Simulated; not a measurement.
# P2TbNi2, PBE: a self-consistent calculation at fixed positions

Program: an electronic-structure code (development build), plane waves with its own PAW datasets. The cell is a known structure type with other elements put in, then strained and with its atoms displaced. It was generated, and needn't be a real material.

## Input

Lengths are in Å, energies in eV and positions fractional. Keys for the starting density, mixing and convergence are left out.

```yaml
crystal:
  lattice:
    - [-0.002715, 3.869025, -0.030122]
    - [3.869574, -0.002715, 0.008401]
    - [1.923332, 1.969359, -4.627755]
  atoms:
    - { symbol: P, position: [0.375534, 0.3741, 0.245624] }
    - { symbol: P, position: [0.628597, 0.621066, 0.746531] }
    - { symbol: Tb, position: [0.010825, 0.008796, 0.002511] }
    - { symbol: Ni, position: [0.748768, 0.253411, 0.493843] }
    - { symbol: Ni, position: [0.26326, 0.763345, 0.488261] }
kpoints:
  mp_grid: { grid: [5, 5, 4], shift: [0.5, 0.5, 0.0] }
magnetization:
  spin_polarized: true
scf:
  occupations: { method: fermi_dirac }
hamiltonian:
  pseudopotentials: { kind: paw }
  xc: pbe
basis:
  ecutwfc: 420
```

## Result

- Free energy: -23139.6526 eV per cell, -4627.9305 eV per atom (its zero depends on the PAW datasets)
- Energy extrapolated to zero smearing: -23139.5509 eV per cell
- Valence electrons: 65
- k-points at the start of the run: 51
- Spin: collinear
- Total spin moment of the cell: about 5.9 μB

Electrons near each atom are the smooth valence density's integral over a sphere (radii in Å: P 1.39, Tb 1.40, Ni 1.38). The spheres may overlap, only waves up to 11 Å⁻¹ are summed, and the values aren't ionic charges. The spin moments are the program's own, from other spheres that don't overlap.

| Atom | Electrons | Spin moment, μB |
|---|---|---|
| P 1 | 5.16 | -0.01 |
| P 2 | 5.08 | -0.01 |
| Tb 3 | 16.92 | 5.83 |
| Ni 4 | 18.29 | 0.02 |
| Ni 5 | 18.29 | 0.02 |

Long-wave Fourier components of the smooth valence density, as the integral over the cell of the density times exp(-iG·r), in electrons:

| h k l | d, Å | Re | Im |
|---|---|---|---|
| 0 0 1 | 4.616 | -16.7 | -2.02 |
| 1 0 1 | 3.588 | 10.4 | -1.13 |
| 0 1 0 | 3.574 | 10.5 | -0.83 |
| 0 1 1 | 3.563 | 9.20 | -1.07 |
| 1 0 0 | 3.548 | 8.26 | -0.80 |
| 1 -1 0 | 2.738 | -12.6 | -0.61 |
| 1 1 1 | 2.734 | -12.6 | -0.51 |
| 1 0 2 | 2.427 | 10.6 | -0.92 |
| 0 1 -1 | 2.414 | 9.62 | -0.26 |
| 0 1 2 | 2.404 | 10.6 | -0.74 |
| 1 0 -1 | 2.390 | 12.2 | -0.68 |
| 1 -1 1 | 2.369 | 33.1 | 1.44 |
| 1 1 2 | 2.361 | 32.9 | -0.90 |
| 1 1 0 | 2.344 | 32.6 | -3.26 |

This state isn't known to be the ground state. An open f shell has many self-consistent states, and a run often ends in a higher one.
